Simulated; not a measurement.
# Ag2I4, PBE: a self-consistent calculation at fixed positions

Program: an electronic-structure code (development build), plane waves with its own PAW datasets. The cell is a known structure type with other elements put in, at an estimated volume. It was generated, and needn't be a real material.

## Input

Lengths are in Å, energies in eV and positions fractional. Keys for the starting density, mixing and convergence are left out.

```yaml
crystal:
  lattice:
    - [2.858756, 4.951509, 0.0]
    - [-2.858756, 4.951509, 0.0]
    - [0.0, 0.0, 7.132328]
  atoms:
    - { symbol: Ag, position: [0.3333, 0.3334, 0.25] }
    - { symbol: Ag, position: [0.6666, 0.6667, 0.75] }
    - { symbol: I, position: [0.3333, 0.3334, 0.75] }
    - { symbol: I, position: [0.6666, 0.6667, 0.25] }
    - { symbol: I, position: [0.0, 0.0, 0.0] }
    - { symbol: I, position: [0.0, 0.0, 0.5] }
kpoints:
  mp_grid: { grid: [4, 4, 3], shift: [0.0, 0.0, 0.0] }
magnetization:
  spin_polarized: false
scf:
  occupations: { method: fermi_dirac }
  lower_state_search: "off"
hamiltonian:
  pseudopotentials: { kind: paw }
  xc: pbe
basis:
  ecutwfc: 420
```

## Result

- Free energy: -45231.1365 eV per cell, -7538.5228 eV per atom (its zero depends on the PAW datasets)
- Energy extrapolated to zero smearing: -45231.0325 eV per cell
- Valence electrons: 106
- k-points at the start of the run: 14
- Spin: not polarised

Electrons near each atom are the smooth valence density's integral over a sphere (radii in Å: Ag 1.40, I 1.40). The spheres may overlap, only waves up to 11 Å⁻¹ are summed, and the values aren't ionic charges.

| Atom | Electrons |
|---|---|
| Ag 1 | 17.70 |
| Ag 2 | 17.70 |
| I 3 | 14.98 |
| I 4 | 14.98 |
| I 5 | 14.94 |
| I 6 | 14.94 |

Long-wave Fourier components of the smooth valence density, as its integral over the cell times exp(-iG·r), in electrons:

| h k l | d, Å | Re | Im |
|---|---|---|---|
| 0 1 0 | 4.952 | -2.38 | 0.01 |
| 1 0 0 | 4.952 | -2.38 | -0.01 |
| 1 1 0 | 4.952 | -2.36 | 0.00 |
| 0 1 1 | 4.067 | -4.24 | 0.00 |
| 0 1 -1 | 4.067 | 4.24 | 0.00 |
| 1 0 1 | 4.067 | -4.24 | 0.00 |
| 1 0 -1 | 4.067 | 4.24 | 0.00 |
| 1 1 1 | 4.067 | 4.24 | 0.00 |
| 1 1 -1 | 4.067 | -4.24 | 0.00 |
| 0 0 2 | 3.566 | -28.0 | 0.00 |
| 0 1 2 | 2.894 | 41.6 | -0.01 |
| 0 1 -2 | 2.894 | 41.6 | -0.01 |
| 1 0 2 | 2.894 | 41.6 | 0.01 |
| 1 0 -2 | 2.894 | 41.6 | 0.01 |

This state isn't known to be the ground state.
